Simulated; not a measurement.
# F6Na2Ni2, r2SCAN: a self-consistent calculation at fixed positions

Program: an electronic-structure code (development build), plane waves with its own PAW datasets. The cell matches entry 1562977 of the Crystallography Open Database, at 0.997 times its volume per atom.

## Input

Lengths are in Å, energies in eV and positions fractional. Keys for the starting density, mixing and convergence are left out.

```yaml
crystal:
  lattice:
    - [1.51165198, 5.02440301, 0.0]
    - [1.51165198, -5.02440301, 0.0]
    - [0.0, 0.0, -7.39468795]
  atoms:
    - { symbol: F, position: [0.9251, 0.0749, 0.75] }
    - { symbol: F, position: [0.0749, 0.9251, 0.25] }
    - { symbol: F, position: [0.6245, 0.3755, 0.9431] }
    - { symbol: F, position: [0.3755, 0.6245, 0.4431] }
    - { symbol: F, position: [0.3755, 0.6245, 0.0569] }
    - { symbol: F, position: [0.6245, 0.3755, 0.5569] }
    - { symbol: Na, position: [0.2558, 0.7442, 0.75] }
    - { symbol: Na, position: [0.7442, 0.2558, 0.25] }
    - { symbol: Ni, position: [0.0, 0.0, 0.0] }
    - { symbol: Ni, position: [0.0, 0.0, 0.5] }
kpoints:
  mp_grid: { grid: [6, 6, 3], shift: [0.5, 0.5, 0.0] }
magnetization:
  spin_polarized: false
scf:
  occupations: { method: fermi_dirac }
  lower_state_search: "off"
hamiltonian:
  pseudopotentials: { kind: paw }
  xc: r2scan
basis:
  ecutwfc: 500
```

## Result

- Free energy: -19530.9026 eV per cell, -1953.0903 eV per atom (its zero depends on the PAW datasets)
- Energy extrapolated to zero smearing: -19530.7346 eV per cell
- Valence electrons: 96
- k-points at the start of the run: 24
- Spin: not polarised

Electrons near each atom are the smooth valence density's integral over a sphere (radii in Å: F 0.96, Na 1.40, Ni 1.38). The spheres may overlap, only waves up to 11 Å⁻¹ are summed, and the values aren't ionic charges.

| Atom | Electrons |
|---|---|
| F 1 | 6.75 |
| F 2 | 6.75 |
| F 3 | 6.74 |
| F 4 | 6.74 |
| F 5 | 6.74 |
| F 6 | 6.74 |
| Na 7 | 8.33 |
| Na 8 | 8.33 |
| Ni 9 | 17.77 |
| Ni 10 | 17.77 |

Long-wave Fourier components of the smooth valence density, as its integral over the cell times exp(-iG·r), in electrons:

| h k l | d, Å | Re | Im |
|---|---|---|---|
| 1 -1 0 | 5.024 | 24.0 | 0.00 |
| 1 -1 1 | 4.156 | -2.46 | 0.00 |
| 1 -1 -1 | 4.156 | 2.46 | 0.00 |
| 0 0 2 | 3.697 | 20.9 | 0.00 |
| 1 -1 2 | 2.978 | 33.7 | 0.00 |
| 1 -1 -2 | 2.978 | 33.7 | 0.00 |
| 0 1 0 | 2.895 | 20.3 | 0.00 |
| 1 0 0 | 2.895 | 20.3 | 0.00 |
| 0 1 1 | 2.696 | -2.93 | 0.00 |
| 0 1 -1 | 2.696 | 2.93 | 0.00 |
| 1 0 1 | 2.696 | 2.93 | 0.00 |
| 1 0 -1 | 2.696 | -2.93 | 0.00 |
| 2 -2 0 | 2.512 | 14.1 | 0.00 |
| 2 -2 1 | 2.379 | -7.11 | 0.00 |

This state isn't known to be the ground state.
